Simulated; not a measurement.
# B2Cr6, r2SCAN with spin-orbit coupling: a self-consistent calculation at fixed positions

Program: an electronic-structure code (development build), plane waves with its own PAW datasets. The cell is a known structure type with other elements put in, at an estimated volume. It was generated, and needn't be a real material.

## Input

Lengths are in Å, energies in eV and positions fractional. Keys for the starting density, mixing and convergence are left out.

```yaml
crystal:
  lattice:
    - [3.394067, 0.0, 3.394067]
    - [0.0, 3.394067, 0.0]
    - [3.394067, 0.0, -3.394067]
  atoms:
    - { symbol: B, position: [0.0, 0.0, 0.0] }
    - { symbol: B, position: [0.5, 0.0, 0.5] }
    - { symbol: Cr, position: [0.25, 0.5, 0.75], spin: 3, spin_axis: [0.70711, 0.0, -0.70711] }
    - { symbol: Cr, position: [0.75, 0.5, 0.25], spin: 3, spin_axis: [0.70711, 0.0, -0.70711] }
    - { symbol: Cr, position: [0.0, 0.0, 0.5], spin: 3, spin_axis: [0.70711, 0.0, -0.70711] }
    - { symbol: Cr, position: [0.5, 0.0, 0.0], spin: 3, spin_axis: [0.70711, 0.0, -0.70711] }
    - { symbol: Cr, position: [0.25, 0.5, 0.25], spin: 3, spin_axis: [0.70711, 0.0, -0.70711] }
    - { symbol: Cr, position: [0.75, 0.5, 0.75], spin: 3, spin_axis: [0.70711, 0.0, -0.70711] }
kpoints:
  mp_grid: { grid: [4, 5, 4], shift: [0.0, 0.5, 0.0] }
magnetization:
  noncollinear: true
  spin_orbit: true
scf:
  occupations: { method: fermi_dirac }
hamiltonian:
  pseudopotentials: { kind: paw_fr }
  xc: r2scan
basis:
  ecutwfc: 500
```

## Result

- Free energy: -20601.2795 eV per cell, -2575.1599 eV per atom (its zero depends on the PAW datasets)
- Energy extrapolated to zero smearing: -20601.2065 eV per cell
- Valence electrons: 90
- k-points at the start of the run: 27
- Spin: spinor wavefunctions
- Total spin moment of the cell: about (0.1, 0.0, -0.1) μB

Electrons near each atom are the smooth valence density's integral over a sphere (radii in Å: B 1.15, Cr 1.40). The spheres may overlap, only waves up to 11 Å⁻¹ are summed, and the values aren't ionic charges. The spin moments are the program's own, under a smooth weight round each atom that overlaps its neighbours', so an atom can show some of a neighbour's spin and they needn't add up to the total.

| Atom | Electrons | Spin moment (x, y, z), μB |
|---|---|---|
| B 1 | 2.91 | 0.00, 0.00, 0.00 |
| B 2 | 2.91 | 0.00, 0.00, 0.00 |
| Cr 3 | 14.30 | 0.27, 0.00, -0.27 |
| Cr 4 | 14.30 | 0.27, 0.00, -0.27 |
| Cr 5 | 14.31 | -0.48, 0.00, 0.48 |
| Cr 6 | 14.31 | -0.48, 0.00, 0.48 |
| Cr 7 | 14.30 | 0.27, 0.00, -0.27 |
| Cr 8 | 14.30 | 0.27, 0.00, -0.27 |

Long-wave Fourier components of the smooth valence density, as its integral over the cell times exp(-iG·r), in electrons:

| h k l | d, Å | Re | Im |
|---|---|---|---|
| 1 0 1 | 3.394 | -17.1 | 0.00 |
| 0 1 0 | 3.394 | -17.1 | 0.00 |
| 1 0 -1 | 3.394 | -17.1 | 0.00 |
| 1 1 1 | 2.400 | -14.0 | 0.00 |
| 1 -1 1 | 2.400 | -14.0 | 0.00 |
| 2 0 0 | 2.400 | -14.0 | 0.00 |
| 0 0 2 | 2.400 | -14.0 | 0.00 |
| 1 1 -1 | 2.400 | -14.0 | 0.00 |
| 1 -1 -1 | 2.400 | -14.0 | 0.00 |
| 2 1 0 | 1.960 | 39.3 | 0.00 |
| 2 -1 0 | 1.960 | 39.3 | 0.00 |
| 0 1 2 | 1.960 | 39.3 | 0.00 |
| 0 1 -2 | 1.960 | 39.3 | 0.00 |
| 2 0 2 | 1.697 | 32.4 | 0.00 |

This state isn't known to be the ground state.
